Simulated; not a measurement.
# Rb8Ag4S16Ta4, PBE: a self-consistent calculation at fixed positions

Program: an electronic-structure code (development build), plane waves with its own PAW datasets. The cell is a slab in vacuum. It was generated, and needn't be a real material.

## Input

Lengths are in Å, energies in eV and positions fractional. Keys for the starting density, mixing and convergence are left out.

```yaml
crystal:
  lattice:
    - [7.501198, 0.0, 0.0]
    - [1.220572, -12.144491, 0.0]
    - [0.0, 0.0, 20.311933]
  atoms:
    - { symbol: Rb, position: [0.62974, 0.067032, 0.102161] }
    - { symbol: Rb, position: [0.329725, 0.971581, 0.376955] }
    - { symbol: Rb, position: [0.743026, 0.38521, 0.005707] }
    - { symbol: Rb, position: [0.441804, 0.288883, 0.278275] }
    - { symbol: Rb, position: [0.165123, 0.848578, 0.073356] }
    - { symbol: Rb, position: [0.855128, 0.753305, 0.343514] }
    - { symbol: Rb, position: [0.053707, 0.545497, 0.174079] }
    - { symbol: Rb, position: [0.746747, 0.441348, 0.441554] }
    - { symbol: Ag, position: [0.524613, 0.684024, 0.190805] }
    - { symbol: Ag, position: [0.234479, 0.572136, 0.458067] }
    - { symbol: Ag, position: [0.947681, 0.153874, 0.254502] }
    - { symbol: Ag, position: [0.654955, 0.049812, 0.518967] }
    - { symbol: S, position: [0.025361, 0.125591, 0.021387] }
    - { symbol: S, position: [0.704056, 0.028697, 0.289381] }
    - { symbol: S, position: [0.223816, 0.064796, 0.195534] }
    - { symbol: S, position: [0.932771, 0.962434, 0.451223] }
    - { symbol: S, position: [0.320424, 0.324443, 0.103608] }
    - { symbol: S, position: [0.010058, 0.222899, 0.370788] }
    - { symbol: S, position: [0.844139, 0.30036, 0.165877] }
    - { symbol: S, position: [0.552966, 0.211474, 0.431394] }
    - { symbol: S, position: [0.769186, 0.810149, 0.156106] }
    - { symbol: S, position: [0.470054, 0.700505, 0.422353] }
    - { symbol: S, position: [0.254828, 0.760141, 0.256756] }
    - { symbol: S, position: [0.943406, 0.669222, 0.518361] }
    - { symbol: S, position: [0.477973, 0.612855, 0.066607] }
    - { symbol: S, position: [0.156112, 0.512917, 0.333242] }
    - { symbol: S, position: [0.943772, 0.628552, 0.011996] }
    - { symbol: S, position: [0.626158, 0.535589, 0.27291] }
    - { symbol: Ta, position: [0.677114, 0.734635, 0.0613] }
    - { symbol: Ta, position: [0.369882, 0.628736, 0.322963] }
    - { symbol: Ta, position: [0.109394, 0.213466, 0.125539] }
    - { symbol: Ta, position: [0.797445, 0.10295, 0.385544] }
kpoints:
  mp_grid: { grid: [3, 2, 1], shift: [0.0, 0.0, 0.0] }
magnetization:
  spin_polarized: false
scf:
  occupations: { method: fermi_dirac }
  lower_state_search: "off"
hamiltonian:
  pseudopotentials: { kind: paw }
  xc: pbe
basis:
  ecutwfc: 420
```

## Result

- Free energy: -110688.0300 eV per cell, -3459.0009 eV per atom (its zero depends on the PAW datasets)
- Energy extrapolated to zero smearing: -110687.8519 eV per cell
- Valence electrons: 296
- k-points at the start of the run: 4
- Spin: not polarised

Electrons near each atom are the smooth valence density's integral over a sphere (radii in Å: Rb 1.40, Ag 1.40, S 1.32, Ta 1.40). The spheres may overlap, only waves up to 11 Å⁻¹ are summed, and the values aren't ionic charges.

| Atom | Electrons |
|---|---|
| Rb 1 | 7.44 |
| Rb 2 | 7.44 |
| Rb 3 | 7.43 |
| Rb 4 | 7.45 |
| Rb 5 | 7.44 |
| Rb 6 | 7.45 |
| Rb 7 | 7.45 |
| Rb 8 | 7.44 |
| Ag 9 | 18.08 |
| Ag 10 | 17.92 |
| Ag 11 | 18.09 |
| Ag 12 | 17.83 |
| S 13 | 5.22 |
| S 14 | 5.39 |
| S 15 | 5.32 |
| S 16 | 5.32 |
| S 17 | 5.40 |
| S 18 | 5.37 |
| S 19 | 5.38 |
| S 20 | 5.33 |
| S 21 | 5.38 |
| S 22 | 5.33 |
| S 23 | 5.49 |
| S 24 | 4.97 |
| S 25 | 5.39 |
| S 26 | 5.41 |
| S 27 | 5.19 |
| S 28 | 5.36 |
| Ta 29 | 11.26 |
| Ta 30 | 11.53 |
| Ta 31 | 11.30 |
| Ta 32 | 11.44 |

Long-wave Fourier components of the smooth valence density, as the integral over the cell of the density times exp(-iG·r), in electrons:

| h k l | d, Å | Re | Im |
|---|---|---|---|
| 0 0 1 | 20.312 | -19.8 | -171 |
| 0 1 0 | 12.145 | 0.36 | 8.28 |
| 0 1 1 | 10.424 | -7.19 | 4.48 |
| 0 1 -1 | 10.424 | -11.5 | 0.39 |
| 0 0 2 | 10.156 | 15.6 | -2.49 |
| 0 1 2 | 7.791 | 3.89 | 2.95 |
| 0 1 -2 | 7.791 | -4.23 | 13.1 |
| 1 0 0 | 7.464 | 0.00 | 22.5 |
| 1 0 1 | 7.006 | 7.91 | -0.64 |
| 1 0 -1 | 7.006 | 9.15 | -1.27 |
| 0 0 3 | 6.771 | -17.2 | -40.9 |
| 1 1 0 | 6.663 | 28.4 | -0.40 |
| 1 1 1 | 6.331 | -39.0 | -80.7 |
| 1 1 -1 | 6.331 | 3.88 | -29.9 |

This state isn't known to be the ground state.
